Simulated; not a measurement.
# Se4TiZr, B3LYP: a self-consistent calculation at fixed positions

Program: an electronic-structure code (development build), plane waves with its own PAW datasets. The cell is strained, with displaced atoms. It was generated, and needn't be a real material.

## Input

Lengths are in Å, energies in eV and positions fractional. Keys for the starting density, mixing and convergence are left out.

```yaml
crystal:
  lattice:
    - [6.231871, 0.149881, 0.116421]
    - [0.09015, 3.823095, -0.010778]
    - [0.118329, -0.018214, 5.91553]
  atoms:
    - { symbol: Se, position: [0.236361, 0.021118, 0.303971] }
    - { symbol: Se, position: [0.760451, 0.025632, 0.666386] }
    - { symbol: Ti, position: [0.979025, 0.058523, 0.000112], spin: 1.0 }
    - { symbol: Se, position: [0.223854, 0.44368, 0.86387] }
    - { symbol: Se, position: [0.750232, 0.503421, 0.177441] }
    - { symbol: Zr, position: [0.977574, 0.614901, 0.500817] }
kpoints:
  mp_grid: { grid: [2, 3, 2], shift: [0, 0, 0] }
magnetization:
  spin_polarized: true
scf:
  occupations: { method: fermi_dirac }
hamiltonian:
  pseudopotentials: { kind: paw }
  xc: b3lyp
basis:
  ecutwfc: 420
```

## Result

The hybrid ran on the mesh above. Its free energy and density were then corrected to a 3×5×3 mesh, by adding the change that a BLYP run showed between the two meshes.

- Free energy: -28623.1074 eV per cell, -4770.5179 eV per atom (its zero depends on the PAW datasets)
- Valence electrons: 88
- k-points at the start of the run: 8
- Spin: collinear, with every site's spin moment under 0.01 μB

Electrons near each atom are the smooth valence density's integral over a sphere (radii in Å: Se 1.40, Ti 1.40, Zr 1.40). The spheres may overlap, only waves up to 11 Å⁻¹ are summed, and the values aren't ionic charges.

| Atom | Electrons |
|---|---|
| Se 1 | 15.19 |
| Se 2 | 15.46 |
| Ti 3 | 11.14 |
| Se 4 | 15.18 |
| Se 5 | 15.25 |
| Zr 6 | 10.34 |

Long-wave Fourier components of the smooth valence density, as its integral over the cell times exp(-iG·r), in electrons:

| h k l | d, Å | Re | Im |
|---|---|---|---|
| 1 0 0 | 6.223 | 24.5 | 2.91 |
| 0 0 1 | 5.912 | 4.33 | -3.15 |
| 1 0 1 | 4.372 | -0.63 | -3.59 |
| 1 0 -1 | 4.205 | 3.62 | -6.12 |
| 0 1 0 | 3.820 | 2.85 | -5.82 |
| 1 1 0 | 3.327 | -1.88 | -0.09 |
| 0 1 -1 | 3.219 | -13.0 | -9.34 |
| 0 1 1 | 3.198 | -6.32 | -6.81 |
| 1 -1 0 | 3.188 | 6.37 | -1.13 |
| 2 0 0 | 3.111 | -30.7 | -0.36 |
| 0 0 2 | 2.956 | -9.08 | -0.50 |
| 1 1 1 | 2.918 | -29.0 | -6.46 |
| 1 1 -1 | 2.882 | 42.4 | -3.82 |
| 1 -1 1 | 2.837 | -25.4 | 6.20 |

This state isn't known to be the ground state.
